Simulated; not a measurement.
# Zn6Bi2, r2SCAN: a self-consistent calculation at fixed positions

Program: an electronic-structure code (development build), plane waves with its own PAW datasets. The cell is a known structure type with other elements put in, at an estimated volume. It was generated, and needn't be a real material.

## Input

Lengths are in Å, energies in eV and positions fractional. Keys for the starting density, mixing and convergence are left out.

```yaml
crystal:
  lattice:
    - [3.068032, 5.30229, 0.0]
    - [3.068032, -5.30229, 0.0]
    - [2.047366, 0.0, -5.423928]
  atoms:
    - { symbol: Zn, position: [0.224, 0.224, 0.798] }
    - { symbol: Zn, position: [0.776, 0.776, 0.202] }
    - { symbol: Zn, position: [0.962, 0.6, 0.736] }
    - { symbol: Zn, position: [0.4, 0.038, 0.264] }
    - { symbol: Zn, position: [0.038, 0.4, 0.264] }
    - { symbol: Zn, position: [0.6, 0.962, 0.736] }
    - { symbol: Bi, position: [0.175, 0.825, 0.0] }
    - { symbol: Bi, position: [0.825, 0.175, 0.0] }
kpoints:
  mp_grid: { grid: [4, 4, 4], shift: [0.5, 0.5, 0.5] }
magnetization:
  spin_polarized: false
scf:
  occupations: { method: fermi_dirac }
  lower_state_search: "off"
hamiltonian:
  pseudopotentials: { kind: paw }
  xc: r2scan
basis:
  ecutwfc: 500
```

## Result

- Free energy: -44763.6954 eV per cell, -5595.4619 eV per atom (its zero depends on the PAW datasets)
- Energy extrapolated to zero smearing: -44763.6309 eV per cell
- Valence electrons: 102
- k-points at the start of the run: 20
- Spin: not polarised

Electrons near each atom are the smooth valence density's integral over a sphere (radii in Å: Zn 1.40, Bi 1.40). The spheres may overlap, only waves up to 11 Å⁻¹ are summed, and the values aren't ionic charges.

| Atom | Electrons |
|---|---|
| Zn 1 | 11.47 |
| Zn 2 | 11.47 |
| Zn 3 | 11.43 |
| Zn 4 | 11.43 |
| Zn 5 | 11.43 |
| Zn 6 | 11.43 |
| Bi 7 | 13.61 |
| Bi 8 | 13.61 |

Long-wave Fourier components of the smooth valence density, as its integral over the cell times exp(-iG·r), in electrons:

| h k l | d, Å | Re | Im |
|---|---|---|---|
| 0 0 1 | 5.424 | 26.5 | 0.00 |
| 1 -1 0 | 5.302 | -20.2 | 0.00 |
| 0 1 0 | 5.048 | 17.3 | 0.00 |
| 1 0 0 | 5.048 | 17.3 | 0.00 |
| 0 1 1 | 4.448 | 13.0 | 0.00 |
| 1 0 1 | 4.448 | 13.0 | 0.00 |
| 1 -1 1 | 3.792 | -3.85 | 0.00 |
| 1 -1 -1 | 3.792 | -3.85 | 0.00 |
| 0 1 -1 | 3.229 | 6.35 | 0.00 |
| 1 0 -1 | 3.229 | 6.35 | 0.00 |
| 1 1 1 | 3.015 | 6.29 | 0.00 |
| 1 -2 0 | 3.010 | -19.3 | 0.00 |
| 2 -1 0 | 3.010 | -19.3 | 0.00 |
| 1 1 0 | 2.870 | -30.8 | 0.00 |

This state isn't known to be the ground state.
